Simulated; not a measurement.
# BiO3, a composed functional: a self-consistent calculation at fixed positions

Program: an electronic-structure code (development build), plane waves with its own PAW datasets. The system is an isolated atom, molecule or cluster in a periodic box.

## Input

Lengths are in Å, energies in eV and positions fractional. Keys for the starting density, mixing and convergence are left out.

```yaml
crystal:
  lattice:
    - [13.939499, 0.0, 0.0]
    - [0.0, 13.939499, 0.0]
    - [0.0, 0.0, 13.939499]
  atoms:
    - { symbol: Bi, position: [0.5, 0.5, 0.5] }
    - { symbol: O, position: [0.625885563, 0.5, 0.551715906] }
    - { symbol: O, position: [0.437057219, 0.609020095, 0.551715906] }
    - { symbol: O, position: [0.437057219, 0.390979905, 0.551715906] }
kpoints:
  mp_grid: { grid: [1, 1, 1], shift: [0.0, 0.0, 0.0] }
magnetization:
  spin_polarized: false
scf:
  occupations: { method: fermi_dirac }
  lower_state_search: "off"
hamiltonian:
  pseudopotentials: { kind: paw }
  xc: { exchange: { slater: 0.19, b88: 0.81 }, correlation: vwn5 }
total_charge: 1
basis:
  ecutwfc: 420
```

## Result

- Free energy: -14151.7024 eV per cell, -3537.9256 eV per atom (its zero depends on the PAW datasets)
- Energy extrapolated to zero smearing: -14151.4795 eV per cell
- Valence electrons: 32
- k-points at the start of the run: 1
- Spin: not polarised

Electrons near each atom are the smooth valence density's integral over a sphere (radii in Å: Bi 1.40, O 0.95). The spheres may overlap, only waves up to 11 Å⁻¹ are summed, and the values aren't ionic charges.

| Atom | Electrons |
|---|---|
| Bi 1 | 13.39 |
| O 2 | 5.38 |
| O 3 | 5.38 |
| O 4 | 5.38 |

Long-wave Fourier components of the smooth valence density, as its integral over the cell times exp(-iG·r), in electrons:

| h k l | d, Å | Re | Im |
|---|---|---|---|
| 0 0 1 | 13.940 | -30.4 | 5.79 |
| 0 1 0 | 13.940 | -28.6 | 0.00 |
| 1 0 0 | 13.940 | -28.6 | -0.35 |
| 0 1 1 | 9.857 | 27.2 | -4.85 |
| 0 1 -1 | 9.857 | 27.2 | 4.85 |
| 1 0 1 | 9.857 | 27.3 | -4.52 |
| 1 0 -1 | 9.857 | 27.1 | 5.18 |
| 1 1 0 | 9.857 | 25.5 | -0.67 |
| 1 -1 0 | 9.857 | 25.5 | -0.67 |
| 1 1 1 | 8.048 | -24.1 | 4.63 |
| 1 1 -1 | 8.048 | -24.5 | -3.37 |
| 1 -1 1 | 8.048 | -24.1 | 4.63 |
| 1 -1 -1 | 8.048 | -24.5 | -3.37 |
| 0 0 2 | 6.970 | 25.9 | -10.4 |

This state isn't known to be the ground state.
